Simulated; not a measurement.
# Tm3In3Au3, PBE: a self-consistent calculation at fixed positions

Program: an electronic-structure code (development build), plane waves with its own PAW datasets. The cell is a known structure type with other elements put in, at an estimated volume. It was generated, and needn't be a real material.

## Input

Lengths are in Å, energies in eV and positions fractional. Keys for the starting density, mixing and convergence are left out.

```yaml
crystal:
  lattice:
    - [3.8367398, 6.64542473, 0.0]
    - [-3.8367398, 6.64542473, 0.0]
    - [0.0, 0.0, 3.87219617]
  atoms:
    - { symbol: Tm, position: [0.585, 0.415, 0.5], spin: 2.0 }
    - { symbol: Tm, position: [0.415, 0.0, 0.5], spin: -2.0 }
    - { symbol: Tm, position: [0.0, 0.585, 0.5], spin: 2.0 }
    - { symbol: In, position: [0.245, 0.755, 0.0] }
    - { symbol: In, position: [0.755, 0.0, 0.0] }
    - { symbol: In, position: [0.0, 0.245, 0.0] }
    - { symbol: Au, position: [0.3333, 0.3334, 0.0] }
    - { symbol: Au, position: [0.6667, 0.6666, 0.0] }
    - { symbol: Au, position: [0.0, 0.0, 0.5] }
kpoints:
  mp_grid: { grid: [3, 3, 5], shift: [0.0, 0.0, 0.5] }
magnetization:
  spin_polarized: true
scf:
  occupations: { method: fermi_dirac }
hamiltonian:
  pseudopotentials: { kind: paw }
  xc: pbe
basis:
  ecutwfc: 420
```

## Result

- Free energy: -94982.3987 eV per cell, -10553.5999 eV per atom (its zero depends on the PAW datasets)
- Energy extrapolated to zero smearing: -94982.0283 eV per cell
- Valence electrons: 165
- k-points at the start of the run: 23 (the crystal's symmetry wasn't imposed)
- Spin: collinear
- Total spin moment of the cell: about 1.4 μB

Electrons near each atom are the smooth valence density's integral over a sphere (radii in Å: Tm 1.40, In 1.40, Au 1.40). The spheres may overlap, only waves up to 11 Å⁻¹ are summed, and the values aren't ionic charges. The spin moments are the program's own, from other spheres that don't overlap.

| Atom | Electrons | Spin moment, μB |
|---|---|---|
| Tm 1 | 20.82 | 1.36 |
| Tm 2 | 20.82 | -1.35 |
| Tm 3 | 20.82 | 1.36 |
| In 4 | 11.62 | 0.00 |
| In 5 | 11.62 | 0.00 |
| In 6 | 11.62 | 0.00 |
| Au 7 | 17.94 | 0.00 |
| Au 8 | 17.94 | 0.00 |
| Au 9 | 18.13 | 0.00 |

Long-wave Fourier components of the smooth valence density, as its integral over the cell times exp(-iG·r), in electrons:

| h k l | d, Å | Re | Im |
|---|---|---|---|
| 0 1 0 | 6.645 | -2.98 | 0.00 |
| 1 0 0 | 6.645 | -2.96 | 0.00 |
| 1 1 0 | 6.645 | -2.96 | 0.00 |
| 0 0 1 | 3.872 | -12.0 | 0.00 |
| 1 -1 0 | 3.837 | 11.4 | -16.1 |
| 1 2 0 | 3.837 | 11.4 | -16.1 |
| 2 1 0 | 3.837 | 11.4 | 16.1 |
| 0 1 1 | 3.346 | -4.82 | 0.00 |
| 0 1 -1 | 3.346 | -4.82 | 0.00 |
| 1 0 1 | 3.346 | -4.81 | 0.00 |
| 1 0 -1 | 3.346 | -4.81 | 0.00 |
| 1 1 1 | 3.346 | -4.81 | 0.00 |
| 1 1 -1 | 3.346 | -4.81 | 0.00 |
| 0 2 0 | 3.323 | 24.4 | 0.00 |

This state isn't known to be the ground state. An open f shell has many self-consistent states, and a run often ends in a higher one.
